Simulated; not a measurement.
# LuS2NaSe, r2SCAN: a self-consistent calculation at fixed positions

Program: an electronic-structure code (development build), plane waves with its own PAW datasets. The cell is a crystal's, with a point defect. It was generated, and needn't be a real material.

## Input

Lengths are in Å, energies in eV and positions fractional. Keys for the starting density, mixing and convergence are left out.

```yaml
crystal:
  lattice:
    - [2.172005, 3.757745, 0.002157]
    - [-2.179247, 3.761926, 0.0001]
    - [0.00589, -2.504351, 7.364773]
  atoms:
    - { symbol: Lu, position: [0.009993, 0.000264, 0.011916] }
    - { symbol: S, position: [0.254659, 0.252008, 0.782049] }
    - { symbol: S, position: [0.765216, 0.725663, 0.23393] }
    - { symbol: Na, position: [0.504403, 0.499089, 0.500636] }
    - { symbol: Se, position: [0.073601, 0.080335, 0.385759] }
kpoints:
  mp_grid: { grid: [5, 5, 3], shift: [0.0, 0.0, 0.5] }
magnetization:
  spin_polarized: false
scf:
  occupations: { method: cold, width: 0.0371 }
  lower_state_search: "off"
hamiltonian:
  pseudopotentials: { kind: paw }
  xc: r2scan
basis:
  ecutwfc: 500
```

## Result

- Free energy: -23526.3323 eV per cell, -4705.2665 eV per atom (its zero depends on the PAW datasets)
- Energy extrapolated to zero smearing: -23526.3323 eV per cell
- Valence electrons: 62
- k-points at the start of the run: 38
- Spin: not polarised

Electrons near each atom are the smooth valence density's integral over a sphere (radii in Å: Lu 1.40, S 1.32, Na 1.40, Se 1.40). The spheres may overlap, only waves up to 11 Å⁻¹ are summed, and the values aren't ionic charges.

| Atom | Electrons |
|---|---|
| Lu 1 | 22.61 |
| S 2 | 5.21 |
| S 3 | 5.29 |
| Na 4 | 8.48 |
| Se 5 | 15.17 |

Long-wave Fourier components of the smooth valence density, as its integral over the cell times exp(-iG·r), in electrons:

| h k l | d, Å | Re | Im |
|---|---|---|---|
| 0 0 1 | 7.365 | 4.94 | -11.5 |
| 0 1 0 | 3.715 | 22.0 | -6.11 |
| 1 0 0 | 3.710 | 23.0 | -6.53 |
| 1 1 -1 | 3.706 | 12.4 | 12.6 |
| 0 0 2 | 3.683 | 20.8 | 9.97 |
| 0 1 -1 | 3.568 | 14.9 | 11.9 |
| 1 0 -1 | 3.561 | 14.5 | 11.2 |
| 1 1 0 | 3.560 | 25.8 | -11.4 |
| 0 1 1 | 3.113 | 18.7 | -3.72 |
| 1 0 1 | 3.112 | 18.8 | -6.21 |
| 1 1 -2 | 3.107 | 21.2 | -5.59 |
| 0 1 -2 | 2.869 | 5.07 | -7.45 |
| 1 1 1 | 2.865 | -1.61 | 0.62 |
| 1 0 -2 | 2.864 | 5.08 | -8.25 |

This state isn't known to be the ground state.
